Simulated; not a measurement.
# Sn2Li6, a composed functional: a self-consistent calculation at fixed positions

Program: an electronic-structure code (development build), plane waves with its own PAW datasets. The cell is a known structure type with other elements put in, then strained and with its atoms displaced. It was generated, and needn't be a real material.

## Input

Lengths are in Å, energies in eV and positions fractional. Keys for the starting density, mixing and convergence are left out.

```yaml
crystal:
  lattice:
    - [4.600327, -0.016102, -0.014136]
    - [-2.314108, 4.024563, 0.014767]
    - [-0.024985, 0.015713, 8.230837]
  atoms:
    - { symbol: Sn, position: [0.321716, 0.683229, 0.272504] }
    - { symbol: Sn, position: [0.61665, 0.314201, 0.776805] }
    - { symbol: Li, position: [0.024414, 0.028291, 0.25336] }
    - { symbol: Li, position: [0.956607, 0.032523, 0.773009] }
    - { symbol: Li, position: [0.406705, 0.669027, 0.565675] }
    - { symbol: Li, position: [0.620473, 0.356382, 0.09018] }
    - { symbol: Li, position: [0.362646, 0.711364, 0.903325] }
    - { symbol: Li, position: [0.659011, 0.381917, 0.406844] }
kpoints:
  mp_grid: { grid: [3, 3, 1], shift: [0, 0, 0] }
magnetization:
  spin_polarized: false
scf:
  occupations: { method: fermi_dirac }
hamiltonian:
  pseudopotentials: { kind: paw }
  xc:
    exchange: pbe
    correlation: pbe
    exx: { coeff: 0.441, omega: 0.139 }
basis:
  ecutwfc: 420
```

## Result

The hybrid ran on the mesh above. Its free energy and density were then corrected to a 5×5×3 mesh, by adding the change that a PBE run showed between the two meshes.

- Free energy: -13293.6480 eV per cell, -1661.7060 eV per atom (its zero depends on the PAW datasets)
- Valence electrons: 46
- k-points at the start of the run: 5
- Spin: not polarised

Electrons near each atom are the smooth valence density's integral over a sphere (radii in Å: Sn 1.40, Li 1.40). The spheres may overlap, only waves up to 11 Å⁻¹ are summed, and the values aren't ionic charges.

| Atom | Electrons |
|---|---|
| Sn 1 | 12.35 |
| Sn 2 | 12.33 |
| Li 3 | 2.79 |
| Li 4 | 2.80 |
| Li 5 | 2.77 |
| Li 6 | 2.72 |
| Li 7 | 2.73 |
| Li 8 | 2.70 |

Long-wave Fourier components of the smooth valence density, as its integral over the cell times exp(-iG·r), in electrons:

| h k l | d, Å | Re | Im |
|---|---|---|---|
| 0 0 1 | 8.231 | 0.45 | -0.41 |
| 0 0 2 | 4.115 | -19.7 | 7.46 |
| 0 1 0 | 4.016 | -8.39 | -0.06 |
| 1 -1 0 | 4.004 | -7.73 | -1.16 |
| 1 0 0 | 3.980 | -13.7 | -1.65 |
| 0 1 1 | 3.615 | 14.5 | -1.97 |
| 1 -1 -1 | 3.611 | -11.2 | -5.20 |
| 0 1 -1 | 3.604 | -12.8 | -3.89 |
| 1 -1 1 | 3.590 | 10.9 | -0.58 |
| 1 0 -1 | 3.588 | 12.2 | 4.85 |
| 1 0 1 | 3.578 | -12.7 | -1.10 |
| 1 -1 -2 | 2.880 | 2.78 | 3.42 |
| 0 1 2 | 2.880 | 0.65 | -0.10 |
| 0 1 -2 | 2.869 | 0.89 | 2.44 |

This state isn't known to be the ground state.
